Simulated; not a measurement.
# Ba2I2H6Na2, PBE: a self-consistent calculation at fixed positions

Program: an electronic-structure code (development build), plane waves with its own PAW datasets. The cell is a crystal's, with a point defect. It was generated, and needn't be a real material.

## Input

Lengths are in Å, energies in eV and positions fractional. Keys for the starting density, mixing and convergence are left out.

```yaml
crystal:
  lattice:
    - [3.366365, 5.790546, -0.031258]
    - [-3.335831, 5.772917, -0.021978]
    - [-0.0093, -0.030802, 6.682339]
  atoms:
    - { symbol: Ba, position: [0.673711, 0.669622, 0.24599] }
    - { symbol: Ba, position: [0.331536, 0.334196, 0.740397] }
    - { symbol: I, position: [0.332975, 0.333634, 0.238457] }
    - { symbol: I, position: [0.666186, 0.664763, 0.749056] }
    - { symbol: H, position: [0.00148, 0.996762, 0.995469] }
    - { symbol: Na, position: [0.00965, 0.001159, 0.502458] }
    - { symbol: H, position: [0.161307, 0.154364, 0.248635] }
    - { symbol: H, position: [0.84701, 0.311178, 0.748473] }
    - { symbol: H, position: [0.682529, 0.164554, 0.244438] }
    - { symbol: H, position: [0.840857, 0.841718, 0.742687] }
    - { symbol: H, position: [0.164761, 0.686305, 0.261595] }
    - { symbol: Na, position: [0.310101, 0.847263, 0.750736] }
kpoints:
  mp_grid: { grid: [3, 3, 3], shift: [0.0, 0.5, 0.0] }
magnetization:
  spin_polarized: false
scf:
  occupations: { method: fermi_dirac }
  lower_state_search: "off"
hamiltonian:
  pseudopotentials: { kind: paw }
  xc: pbe
basis:
  ecutwfc: 420
```

## Result

- Free energy: -29984.6195 eV per cell, -2498.7183 eV per atom (its zero depends on the PAW datasets)
- Energy extrapolated to zero smearing: -29984.5201 eV per cell
- Valence electrons: 78
- k-points at the start of the run: 14
- Spin: not polarised

Electrons near each atom are the smooth valence density's integral over a sphere (radii in Å: Ba 1.40, I 1.40, H 0.66, Na 1.40). The spheres may overlap, only waves up to 11 Å⁻¹ are summed, and the values aren't ionic charges.

| Atom | Electrons |
|---|---|
| Ba 1 | 7.33 |
| Ba 2 | 7.36 |
| I 3 | 15.13 |
| I 4 | 15.34 |
| H 5 | 0.49 |
| Na 6 | 8.31 |
| H 7 | 0.56 |
| H 8 | 0.59 |
| H 9 | 0.58 |
| H 10 | 0.59 |
| H 11 | 0.57 |
| Na 12 | 9.01 |

Long-wave Fourier components of the smooth valence density, as its integral over the cell times exp(-iG·r), in electrons:

| h k l | d, Å | Re | Im |
|---|---|---|---|
| 0 0 1 | 6.682 | -6.51 | 7.48 |
| 1 0 0 | 5.812 | -13.3 | -7.01 |
| 0 1 0 | 5.785 | -6.92 | 5.76 |
| 1 1 0 | 5.782 | -7.22 | -6.42 |
| 1 0 -1 | 4.401 | 0.74 | 2.51 |
| 1 1 -1 | 4.392 | -26.7 | -3.21 |
| 0 1 -1 | 4.379 | 12.4 | -4.20 |
| 1 0 1 | 4.370 | -14.8 | -2.54 |
| 0 1 1 | 4.369 | -26.2 | 3.22 |
| 1 1 1 | 4.352 | 12.9 | 4.99 |
| 1 -1 0 | 3.351 | 30.5 | -1.78 |
| 2 1 0 | 3.349 | 30.5 | -2.19 |
| 0 0 2 | 3.341 | -33.2 | -2.53 |
| 1 2 0 | 3.334 | 42.3 | -0.77 |

This state isn't known to be the ground state.
